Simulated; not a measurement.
# SrAs4Ir6, r2SCAN: a self-consistent calculation at fixed positions

Program: an electronic-structure code (development build), plane waves with its own PAW datasets. The cell is a known structure type with other elements put in, at an estimated volume. It was generated, and needn't be a real material.

## Input

Lengths are in Å, energies in eV and positions fractional. Keys for the starting density, mixing and convergence are left out.

```yaml
crystal:
  lattice:
    - [7.367563, 0.0, 0.0]
    - [-3.683782, 6.3805, 0.0]
    - [0.0, 0.0, 3.90438]
  atoms:
    - { symbol: Sr, position: [0.0, 0.0, 0.0] }
    - { symbol: As, position: [0.8095, 0.1905, 0.5] }
    - { symbol: As, position: [0.381, 0.1905, 0.5] }
    - { symbol: As, position: [0.8095, 0.619, 0.5] }
    - { symbol: Ir, position: [0.5347, 0.4653, 0.0] }
    - { symbol: Ir, position: [0.9306, 0.4653, 0.0] }
    - { symbol: Ir, position: [0.5347, 0.0694, 0.0] }
    - { symbol: As, position: [0.3333, 0.6667, 0.0] }
    - { symbol: Ir, position: [0.2022, 0.7978, 0.5] }
    - { symbol: Ir, position: [0.5956, 0.7978, 0.5] }
    - { symbol: Ir, position: [0.2022, 0.4044, 0.5] }
kpoints:
  mp_grid: { grid: [3, 3, 5], shift: [0.0, 0.0, 0.5] }
magnetization:
  spin_polarized: false
scf:
  occupations: { method: fermi_dirac, width: 0.0117 }
  lower_state_search: "off"
hamiltonian:
  pseudopotentials: { kind: paw }
  xc: r2scan
basis:
  ecutwfc: 500
```

## Result

- Free energy: -94708.6435 eV per cell, -8609.8767 eV per atom (its zero depends on the PAW datasets)
- Energy extrapolated to zero smearing: -94708.6427 eV per cell
- Valence electrons: 172
- k-points at the start of the run: 12
- Spin: not polarised

Electrons near each atom are the smooth valence density's integral over a sphere (radii in Å: Sr 1.40, As 1.40, Ir 1.40). The spheres may overlap, only waves up to 11 Å⁻¹ are summed, and the values aren't ionic charges.

| Atom | Electrons |
|---|---|
| Sr 1 | 8.15 |
| As 2 | 14.40 |
| As 3 | 14.40 |
| As 4 | 14.40 |
| Ir 5 | 16.02 |
| Ir 6 | 16.02 |
| Ir 7 | 16.02 |
| As 8 | 14.64 |
| Ir 9 | 16.11 |
| Ir 10 | 16.11 |
| Ir 11 | 16.11 |

Long-wave Fourier components of the smooth valence density, as its integral over the cell times exp(-iG·r), in electrons:

| h k l | d, Å | Re | Im |
|---|---|---|---|
| 0 1 0 | 6.380 | -17.8 | 3.06 |
| 1 0 0 | 6.380 | -17.8 | -3.06 |
| 1 -1 0 | 6.380 | -17.8 | 3.06 |
| 0 0 1 | 3.904 | -17.2 | 0.00 |
| 1 1 0 | 3.684 | -5.76 | 0.00 |
| 1 -2 0 | 3.684 | -5.76 | 0.01 |
| 2 -1 0 | 3.684 | -5.76 | 0.01 |
| 0 1 1 | 3.330 | -9.10 | -2.28 |
| 0 1 -1 | 3.330 | -9.10 | -2.28 |
| 1 0 1 | 3.330 | -9.10 | 2.28 |
| 1 0 -1 | 3.330 | -9.10 | 2.28 |
| 1 -1 1 | 3.330 | -9.11 | -2.28 |
| 1 -1 -1 | 3.330 | -9.11 | -2.28 |
| 0 2 0 | 3.190 | -2.46 | -10.8 |

This state isn't known to be the ground state.
